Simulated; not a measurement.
# BaSnAg2S4, a composed functional: a self-consistent calculation at fixed positions

Program: an electronic-structure code (development build), plane waves with its own PAW datasets. The cell is strained, with displaced atoms. It was generated, and needn't be a real material.

## Input

Lengths are in Å, energies in eV and positions fractional. Keys for the starting density, mixing and convergence are left out.

```yaml
crystal:
  lattice:
    - [-3.490121, 3.95054, 3.405762]
    - [3.637665, -3.89864, 3.497719]
    - [3.590389, 3.986679, -3.344298]
  atoms:
    - { symbol: Ba, position: [0.01538, 0.007079, 0.015772] }
    - { symbol: Sn, position: [0.508143, 0.990748, 0.482602] }
    - { symbol: Ag, position: [0.20725, 0.504411, 0.710315] }
    - { symbol: Ag, position: [0.792341, 0.511795, 0.298307] }
    - { symbol: S, position: [0.545465, 0.401068, 0.526205] }
    - { symbol: S, position: [0.862359, 0.004461, 0.470336] }
    - { symbol: S, position: [0.456028, 0.98649, 0.851532] }
    - { symbol: S, position: [0.16539, 0.614229, 0.137437] }
kpoints:
  mp_grid: { grid: [2, 2, 2], shift: [0, 0, 0] }
magnetization:
  spin_polarized: false
scf:
  occupations: { method: gaussian, width: 0.0504 }
hamiltonian:
  pseudopotentials: { kind: paw }
  xc: { preset: r2scan0, exx: 0.335 }
basis:
  ecutwfc: 500
```

## Result

The hybrid ran on the mesh above. Its free energy and density were then corrected to a 4×4×4 mesh, by adding the change that an r2SCAN run showed between the two meshes.

- Free energy: -30839.1710 eV per cell, -3854.8964 eV per atom (its zero depends on the PAW datasets)
- Valence electrons: 86
- k-points at the start of the run: 8
- Spin: not polarised

Electrons near each atom are the smooth valence density's integral over a sphere (radii in Å: Ba 1.40, Sn 1.40, Ag 1.40, S 1.32). The spheres may overlap, only waves up to 11 Å⁻¹ are summed, and the values aren't ionic charges.

| Atom | Electrons |
|---|---|
| Ba 1 | 7.30 |
| Sn 2 | 12.53 |
| Ag 3 | 18.02 |
| Ag 4 | 18.02 |
| S 5 | 5.41 |
| S 6 | 5.53 |
| S 7 | 5.38 |
| S 8 | 5.44 |

Long-wave Fourier components of the smooth valence density, as the integral over the cell of the density times exp(-iG·r), in electrons:

| h k l | d, Å | Re | Im |
|---|---|---|---|
| 0 0 1 | 5.407 | -17.1 | -1.53 |
| 1 -1 0 | 5.277 | -15.7 | 0.99 |
| 1 0 0 | 5.244 | 0.42 | -0.49 |
| 0 1 -1 | 5.169 | 0.83 | 0.84 |
| 0 1 0 | 5.097 | -13.0 | 2.61 |
| 1 0 -1 | 4.886 | -13.4 | -4.04 |
| 1 -1 1 | 3.967 | -17.6 | -1.38 |
| 1 -1 -1 | 3.611 | 31.1 | 1.11 |
| 1 1 -1 | 3.449 | 30.6 | -0.95 |
| 1 0 1 | 3.174 | 33.8 | -10.1 |
| 0 1 -2 | 3.089 | 32.9 | -9.18 |
| 1 -2 1 | 3.089 | 34.0 | -8.09 |
| 2 -1 0 | 3.071 | 34.4 | 8.59 |
| 0 1 1 | 3.043 | 4.19 | 3.49 |

This state isn't known to be the ground state.
